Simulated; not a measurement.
# F6MoNa, a composed functional: a self-consistent calculation at fixed positions

Program: an electronic-structure code (development build), plane waves with its own PAW datasets. The cell is disordered. It was generated, and needn't be a real material.

## Input

Lengths are in Å, energies in eV and positions fractional. Keys for the starting density, mixing and convergence are left out.

```yaml
crystal:
  lattice:
    - [5.410601, -0.686088, 0.739057]
    - [-0.349671, 5.637577, 0.104251]
    - [0.884963, -0.620459, 5.23771]
  atoms:
    - { symbol: F, position: [0.413897, 0.673295, 0.621032] }
    - { symbol: F, position: [0.585673, 0.555025, 0.919075] }
    - { symbol: F, position: [0.905658, 0.027063, 0.725279] }
    - { symbol: F, position: [0.772375, 0.37445, 0.109402] }
    - { symbol: F, position: [0.548607, 0.916008, 0.956226] }
    - { symbol: F, position: [0.911417, 0.393269, 0.699311] }
    - { symbol: Mo, position: [0.441977, 0.172954, 0.576819] }
    - { symbol: Na, position: [0.998205, 0.876078, 0.181574] }
kpoints:
  mp_grid: { grid: [4, 3, 4], shift: [0.0, 0.5, 0.0] }
magnetization:
  spin_polarized: false
scf:
  occupations: { method: fermi_dirac }
  lower_state_search: "off"
hamiltonian:
  pseudopotentials: { kind: paw }
  xc: { exchange: { slater: 0.1, rpw86: 0.9 }, correlation: lyp }
basis:
  ecutwfc: 420
```

## Result

- Free energy: -11331.7446 eV per cell, -1416.4681 eV per atom (its zero depends on the PAW datasets)
- Energy extrapolated to zero smearing: -11331.4720 eV per cell
- Valence electrons: 65
- k-points at the start of the run: 26
- Spin: not polarised

Electrons near each atom are the smooth valence density's integral over a sphere (radii in Å: F 0.96, Mo 1.40, Na 1.40). The spheres may overlap, only waves up to 11 Å⁻¹ are summed, and the values aren't ionic charges.

| Atom | Electrons |
|---|---|
| F 1 | 6.49 |
| F 2 | 6.40 |
| F 3 | 6.48 |
| F 4 | 6.45 |
| F 5 | 6.46 |
| F 6 | 6.43 |
| Mo 7 | 11.58 |
| Na 8 | 8.05 |

Long-wave Fourier components of the smooth valence density, as the integral over the cell of the density times exp(-iG·r), in electrons:

| h k l | d, Å | Re | Im |
|---|---|---|---|
| 0 1 0 | 5.546 | 3.75 | -2.64 |
| 1 0 0 | 5.169 | -7.78 | 11.7 |
| 0 0 1 | 5.079 | 2.87 | 15.7 |
| 1 0 1 | 4.317 | 2.18 | 4.03 |
| 1 -1 0 | 4.120 | -1.04 | -3.66 |
| 0 1 -1 | 3.853 | -6.80 | 9.81 |
| 1 -1 1 | 3.747 | -10.1 | -0.77 |
| 0 1 1 | 3.647 | 2.41 | 5.97 |
| 1 1 0 | 3.514 | 8.41 | -5.83 |
| 1 0 -1 | 3.183 | 2.64 | 19.5 |
| 1 1 1 | 3.145 | 10.2 | -9.87 |
| 1 -1 -1 | 2.839 | 12.8 | 2.08 |
| 0 2 0 | 2.773 | 5.68 | 5.99 |
| 1 1 -1 | 2.689 | -2.45 | -4.24 |

This state isn't known to be the ground state.
